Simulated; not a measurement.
# Nd2Rh4, PBE +U: a self-consistent calculation at fixed positions

Program: an electronic-structure code (development build), plane waves with its own PAW datasets. The cell is strained, with displaced atoms. It was generated, and needn't be a real material.

## Input

Lengths are in Å, energies in eV and positions fractional. Keys for the starting density, mixing and convergence are left out.

```yaml
crystal:
  lattice:
    - [-0.030302, 3.708769, 3.709986]
    - [3.723455, -0.037326, 3.71701]
    - [3.703468, 3.695806, -0.017339]
  atoms:
    - { symbol: Nd, position: [0.979109, 0.971501, 0.030438] }
    - { symbol: Nd, position: [0.239883, 0.218215, 0.259261] }
    - { symbol: Rh, position: [0.625767, 0.629077, 0.636346] }
    - { symbol: Rh, position: [0.128377, 0.627868, 0.646858] }
    - { symbol: Rh, position: [0.634702, 0.645301, 0.105117] }
    - { symbol: Rh, position: [0.640046, 0.127012, 0.607953] }
kpoints:
  mp_grid: { grid: [4, 4, 4], shift: [0.5, 0.5, 0.0] }
magnetization:
  spin_polarized: true
scf:
  occupations: { method: fermi_dirac, width: 0.0248 }
hamiltonian:
  pseudopotentials: { kind: paw }
  xc: pbe
  hubbard:
    projectors: all-electron-ortho-atomic
    sites: [{ species: Nd, l: f, u_eff: 7.05 }]
basis:
  ecutwfc: 420
```

## Result

- Free energy: -40275.0738 eV per cell, -6712.5123 eV per atom (its zero depends on the PAW datasets)
- Energy extrapolated to zero smearing: -40275.0726 eV per cell
- Valence electrons: 96
- k-points at the start of the run: 32
- Spin: collinear
- Total spin moment of the cell: about 6.1 μB

Electrons near each atom are the smooth valence density's integral over a sphere (radii in Å: Nd 1.40, Rh 1.40). The spheres may overlap, only waves up to 11 Å⁻¹ are summed, and the values aren't ionic charges. The spin moments are the program's own, from other spheres that don't overlap.

| Atom | Electrons | Spin moment, μB |
|---|---|---|
| Nd 1 | 11.71 | 3.01 |
| Nd 2 | 11.69 | 3.02 |
| Rh 3 | 16.53 | -0.06 |
| Rh 4 | 16.53 | -0.06 |
| Rh 5 | 16.56 | -0.07 |
| Rh 6 | 16.51 | -0.07 |

Long-wave Fourier components of the smooth valence density, as the integral over the cell of the density times exp(-iG·r), in electrons:

| h k l | d, Å | Re | Im |
|---|---|---|---|
| 0 1 0 | 4.325 | -6.41 | 13.0 |
| 1 0 0 | 4.314 | -7.82 | 12.3 |
| 0 0 1 | 4.294 | -8.21 | 10.0 |
| 1 1 1 | 4.267 | -12.9 | -7.35 |
| 0 1 1 | 3.728 | -4.21 | -1.12 |
| 1 1 0 | 3.722 | -1.00 | 0.52 |
| 1 0 1 | 3.721 | 0.38 | -0.69 |
| 1 -1 0 | 2.652 | 10.8 | 0.66 |
| 0 1 -1 | 2.640 | 10.5 | 8.45 |
| 1 0 -1 | 2.638 | 10.4 | 1.75 |
| 1 2 1 | 2.630 | 9.69 | 1.39 |
| 2 1 1 | 2.623 | 10.4 | 3.56 |
| 1 1 2 | 2.616 | 10.1 | -0.45 |
| 1 -1 -1 | 2.256 | 16.6 | 14.6 |

This state isn't known to be the ground state. An open f shell has many self-consistent states, and a run often ends in a higher one.
